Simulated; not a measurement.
# Cl3NIn6, a composed functional: a self-consistent calculation at fixed positions

Program: an electronic-structure code (development build), plane waves with its own PAW datasets. The cell is a known structure type with other elements put in, at an estimated volume. It was generated, and needn't be a real material.

## Input

Lengths are in Å, energies in eV and positions fractional. Keys for the starting density, mixing and convergence are left out.

```yaml
crystal:
  lattice:
    - [0.0, 4.933765, 4.933765]
    - [4.933765, 0.0, 4.933765]
    - [4.933765, 4.933765, 0.0]
  atoms:
    - { symbol: Cl, position: [0.0, 0.0, 0.0] }
    - { symbol: Cl, position: [0.75, 0.75, 0.75] }
    - { symbol: Cl, position: [0.25, 0.25, 0.25] }
    - { symbol: "N", position: [0.5, 0.5, 0.5] }
    - { symbol: In, position: [0.3176, 0.6824, 0.3176] }
    - { symbol: In, position: [0.3176, 0.6824, 0.6824] }
    - { symbol: In, position: [0.6824, 0.3176, 0.6824] }
    - { symbol: In, position: [0.6824, 0.3176, 0.3176] }
    - { symbol: In, position: [0.3176, 0.3176, 0.6824] }
    - { symbol: In, position: [0.6824, 0.6824, 0.3176] }
kpoints:
  mp_grid: { grid: [2, 2, 2], shift: [0, 0, 0] }
magnetization:
  spin_polarized: false
scf:
  occupations: { method: fermi_dirac, width: 0.1497 }
hamiltonian:
  pseudopotentials: { kind: paw }
  xc:
    exchange: pbe
    correlation: pbe
    exx: [{ coeff: 0.228, omega: 1.017 }, { coeff: 0.092 }]
basis:
  ecutwfc: 420
```

## Result

The hybrid ran on the mesh above. Its free energy and density were then corrected to a 3×3×3 mesh, by adding the change that a PBE run showed between the two meshes.

- Free energy: -37204.8397 eV per cell, -3720.4840 eV per atom (its zero depends on the PAW datasets)
- Valence electrons: 104
- k-points at the start of the run: 3
- Spin: not polarised

Electrons near each atom are the smooth valence density's integral over a sphere (radii in Å: Cl 1.28, N 1.02, In 1.40). The spheres may overlap, only waves up to 11 Å⁻¹ are summed, and the values aren't ionic charges.

| Atom | Electrons |
|---|---|
| Cl 1 | 6.10 |
| Cl 2 | 6.05 |
| Cl 3 | 6.05 |
| N 4 | 6.41 |
| In 5 | 12.27 |
| In 6 | 12.27 |
| In 7 | 12.27 |
| In 8 | 12.27 |
| In 9 | 12.27 |
| In 10 | 12.27 |

Long-wave Fourier components of the smooth valence density, as its integral over the cell times exp(-iG·r), in electrons:

| h k l | d, Å | Re | Im |
|---|---|---|---|
| 0 0 1 | 5.697 | -25.4 | 0.00 |
| 0 1 0 | 5.697 | -25.4 | 0.00 |
| 1 0 0 | 5.697 | -25.4 | 0.00 |
| 1 1 1 | 5.697 | -25.4 | 0.00 |
| 0 1 1 | 4.934 | 26.4 | 0.00 |
| 1 0 1 | 4.934 | 26.4 | 0.00 |
| 1 1 0 | 4.934 | 26.4 | 0.00 |
| 1 2 1 | 3.489 | 11.1 | 0.00 |
| 2 1 1 | 3.489 | 11.1 | 0.00 |
| 0 1 -1 | 3.489 | 11.1 | 0.00 |
| 1 0 -1 | 3.489 | 11.1 | 0.00 |
| 1 1 2 | 3.489 | 11.1 | 0.00 |
| 1 -1 0 | 3.489 | 11.1 | 0.00 |
| 0 1 2 | 2.975 | 1.82 | 0.00 |

This state isn't known to be the ground state.
